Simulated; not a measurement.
# F6NaMnTe2, PBE: a self-consistent calculation at fixed positions

Program: an electronic-structure code (development build), plane waves with its own PAW datasets. The cell is a known structure type with other elements put in, at an estimated volume. It was generated, and needn't be a real material.

## Input

Lengths are in Å, energies in eV and positions fractional. Keys for the starting density, mixing and convergence are left out.

```yaml
crystal:
  lattice:
    - [0.0, 4.19879, 4.19879]
    - [4.19879, 0.0, 4.19879]
    - [4.19879, 4.19879, 0.0]
  atoms:
    - { symbol: F, position: [0.785, 0.215, 0.215] }
    - { symbol: F, position: [0.215, 0.785, 0.215] }
    - { symbol: F, position: [0.215, 0.785, 0.785] }
    - { symbol: F, position: [0.785, 0.215, 0.785] }
    - { symbol: F, position: [0.215, 0.215, 0.785] }
    - { symbol: F, position: [0.785, 0.785, 0.215] }
    - { symbol: Na, position: [0.5, 0.5, 0.5] }
    - { symbol: Mn, position: [0.0, 0.0, 0.0] }
    - { symbol: Te, position: [0.25, 0.25, 0.25] }
    - { symbol: Te, position: [0.75, 0.75, 0.75] }
kpoints:
  mp_grid: { grid: [4, 4, 4], shift: [0.0, 0.0, 0.0] }
magnetization:
  spin_polarized: false
scf:
  occupations: { method: fermi_dirac }
  lower_state_search: "off"
hamiltonian:
  pseudopotentials: { kind: paw }
  xc: pbe
basis:
  ecutwfc: 420
```

## Result

- Free energy: -24192.6089 eV per cell, -2419.2609 eV per atom (its zero depends on the PAW datasets)
- Energy extrapolated to zero smearing: -24192.4098 eV per cell
- Valence electrons: 98
- k-points at the start of the run: 8
- Spin: not polarised

Electrons near each atom are the smooth valence density's integral over a sphere (radii in Å: F 0.96, Na 1.40, Mn 1.40, Te 1.40). The spheres may overlap, only waves up to 11 Å⁻¹ are summed, and the values aren't ionic charges.

| Atom | Electrons |
|---|---|
| F 1 | 6.69 |
| F 2 | 6.69 |
| F 3 | 6.69 |
| F 4 | 6.69 |
| F 5 | 6.69 |
| F 6 | 6.69 |
| Na 7 | 8.27 |
| Mn 8 | 16.83 |
| Te 9 | 13.73 |
| Te 10 | 13.73 |

Long-wave Fourier components of the smooth valence density, as its integral over the cell times exp(-iG·r), in electrons:

| h k l | d, Å | Re | Im |
|---|---|---|---|
| 0 0 1 | 4.848 | 13.2 | 0.00 |
| 0 1 0 | 4.848 | 13.2 | 0.00 |
| 1 0 0 | 4.848 | 13.2 | 0.00 |
| 1 1 1 | 4.848 | 13.2 | 0.00 |
| 0 1 1 | 4.199 | 9.48 | 0.00 |
| 1 0 1 | 4.199 | 9.48 | 0.00 |
| 1 1 0 | 4.199 | 9.48 | 0.00 |
| 0 1 -1 | 2.969 | 26.4 | 0.00 |
| 1 0 -1 | 2.969 | 26.4 | 0.00 |
| 1 1 2 | 2.969 | 26.4 | 0.00 |
| 1 -1 0 | 2.969 | 26.4 | 0.00 |
| 1 2 1 | 2.969 | 26.4 | 0.00 |
| 2 1 1 | 2.969 | 26.4 | 0.00 |
| 0 1 2 | 2.532 | 1.27 | 0.00 |

This state isn't known to be the ground state.
